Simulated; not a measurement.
# Eu4Ge2Be4, r2SCAN: a self-consistent calculation at fixed positions

Program: an electronic-structure code (development build), plane waves with its own PAW datasets. The cell is a known structure type with other elements put in, at an estimated volume. It was generated, and needn't be a real material.

## Input

Lengths are in Å, energies in eV and positions fractional. Keys for the starting density, mixing and convergence are left out.

```yaml
crystal:
  lattice:
    - [0.0, 0.0, 5.987415]
    - [6.077025, -3.213161, 2.993708]
    - [6.077025, 3.213161, -2.993708]
  atoms:
    - { symbol: Eu, position: [0.337, 0.0186, 0.6926] }
    - { symbol: Eu, position: [0.663, 0.9814, 0.3074] }
    - { symbol: Eu, position: [0.163, 0.6926, 0.0186] }
    - { symbol: Eu, position: [0.837, 0.3074, 0.9814] }
    - { symbol: Ge, position: [0.25, 0.5, 0.5] }
    - { symbol: Ge, position: [0.75, 0.5, 0.5] }
    - { symbol: Be, position: [0.3269, 0.7761, 0.4299] }
    - { symbol: Be, position: [0.6731, 0.2239, 0.5701] }
    - { symbol: Be, position: [0.1731, 0.4299, 0.7761] }
    - { symbol: Be, position: [0.8269, 0.5701, 0.2239] }
kpoints:
  mp_grid: { grid: [4, 3, 3], shift: [0.5, 0.0, 0.0] }
magnetization:
  spin_polarized: false
scf:
  occupations: { method: fermi_dirac, width: 0.0571 }
  lower_state_search: standard
hamiltonian:
  pseudopotentials: { kind: paw }
  xc: r2scan
basis:
  ecutwfc: 500
```

## Result

- Free energy: -44069.4844 eV per cell, -4406.9484 eV per atom (its zero depends on the PAW datasets)
- Energy extrapolated to zero smearing: -44069.3646 eV per cell
- Valence electrons: 104
- k-points at the start of the run: 12
- Spin: not polarised

Electrons near each atom are the smooth valence density's integral over a sphere (radii in Å: Eu 1.40, Ge 1.40, Be 1.31). The spheres may overlap, only waves up to 11 Å⁻¹ are summed, and the values aren't ionic charges.

| Atom | Electrons |
|---|---|
| Eu 1 | 14.65 |
| Eu 2 | 14.65 |
| Eu 3 | 14.65 |
| Eu 4 | 14.65 |
| Ge 5 | 13.27 |
| Ge 6 | 13.27 |
| Be 7 | 1.83 |
| Be 8 | 1.83 |
| Be 9 | 1.83 |
| Be 10 | 1.83 |

Long-wave Fourier components of the smooth valence density, as its integral over the cell times exp(-iG·r), in electrons:

| h k l | d, Å | Re | Im |
|---|---|---|---|
| 0 1 1 | 6.077 | 13.1 | 0.00 |
| 0 0 1 | 5.681 | -9.12 | 0.00 |
| 0 1 0 | 5.681 | -9.12 | 0.00 |
| 1 0 -2 | 3.554 | 33.3 | 0.00 |
| 1 1 1 | 3.554 | 33.3 | 0.00 |
| 1 2 0 | 3.554 | -33.3 | 0.00 |
| 1 -1 -1 | 3.554 | -33.3 | 0.00 |
| 0 1 2 | 3.427 | -40.6 | 0.00 |
| 0 2 1 | 3.427 | -40.6 | 0.00 |
| 0 1 -1 | 3.213 | -0.56 | 0.00 |
| 0 2 2 | 3.038 | -16.8 | 0.00 |
| 2 1 -1 | 2.994 | 21.2 | 0.00 |
| 0 0 2 | 2.841 | 22.5 | 0.00 |
| 0 2 0 | 2.841 | 22.5 | 0.00 |

This state isn't known to be the ground state.
